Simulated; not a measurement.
# Al2O3H2, PBE: a self-consistent calculation at fixed positions

Program: an electronic-structure code (development build), plane waves with its own PAW datasets. The cell is a crystal's, with a point defect. It was generated, and needn't be a real material.

## Input

Lengths are in Å, energies in eV and positions fractional. Keys for the starting density, mixing and convergence are left out.

```yaml
crystal:
  lattice:
    - [4.74716, 0.004881, -0.007628]
    - [0.004375, 4.244408, -0.006162]
    - [-0.004584, -0.004131, 2.856532]
  atoms:
    - { symbol: Al, position: [0.005487, 0.269598, 0.981678] }
    - { symbol: Al, position: [0.497688, 0.721154, 0.514799] }
    - { symbol: O, position: [0.342187, 0.49731, 0.017789] }
    - { symbol: O, position: [0.829527, 0.510062, 0.497179] }
    - { symbol: O, position: [0.65218, 0.000926, 0.012518] }
    - { symbol: H, position: [0.52454, 0.195667, 0.009048] }
    - { symbol: H, position: [0.019204, 0.8083, 0.486527] }
kpoints:
  mp_grid: { grid: [4, 4, 6], shift: [0.5, 0.0, 0.0] }
magnetization:
  spin_polarized: false
scf:
  occupations: { method: gaussian, width: 0.0143 }
  lower_state_search: "off"
hamiltonian:
  pseudopotentials: { kind: paw }
  xc: pbe
basis:
  ecutwfc: 420
```

## Result

- Free energy: -2812.9683 eV per cell, -401.8526 eV per atom (its zero depends on the PAW datasets)
- Energy extrapolated to zero smearing: -2812.9683 eV per cell
- Valence electrons: 26
- k-points at the start of the run: 48
- Spin: not polarised

Electrons near each atom are the smooth valence density's integral over a sphere (radii in Å: Al 1.40, O 0.95, H 0.66). The spheres may overlap, only waves up to 11 Å⁻¹ are summed, and the values aren't ionic charges.

| Atom | Electrons |
|---|---|
| Al 1 | 2.87 |
| Al 2 | 3.53 |
| O 3 | 5.87 |
| O 4 | 5.84 |
| O 5 | 5.92 |
| H 6 | 0.97 |
| H 7 | 0.54 |

Long-wave Fourier components of the smooth valence density, as its integral over the cell times exp(-iG·r), in electrons:

| h k l | d, Å | Re | Im |
|---|---|---|---|
| 1 0 0 | 4.747 | -3.31 | 4.51 |
| 0 1 0 | 4.244 | -5.05 | 0.30 |
| 1 1 0 | 3.167 | -2.26 | 3.78 |
| 1 -1 0 | 3.161 | -2.04 | 3.28 |
| 0 0 1 | 2.857 | 4.14 | -0.91 |
| 1 0 -1 | 2.451 | -6.88 | -3.72 |
| 1 0 1 | 2.444 | -7.00 | -2.96 |
| 2 0 0 | 2.374 | -3.82 | 2.69 |
| 0 1 -1 | 2.373 | 3.61 | -1.41 |
| 0 1 1 | 2.367 | 3.61 | -1.07 |
| 1 1 -1 | 2.126 | 0.78 | 8.43 |
| 0 2 0 | 2.122 | 9.58 | -0.27 |
| 1 -1 1 | 2.119 | 1.37 | 8.48 |
| 1 -1 -1 | 2.119 | 0.52 | 8.55 |

This state isn't known to be the ground state.
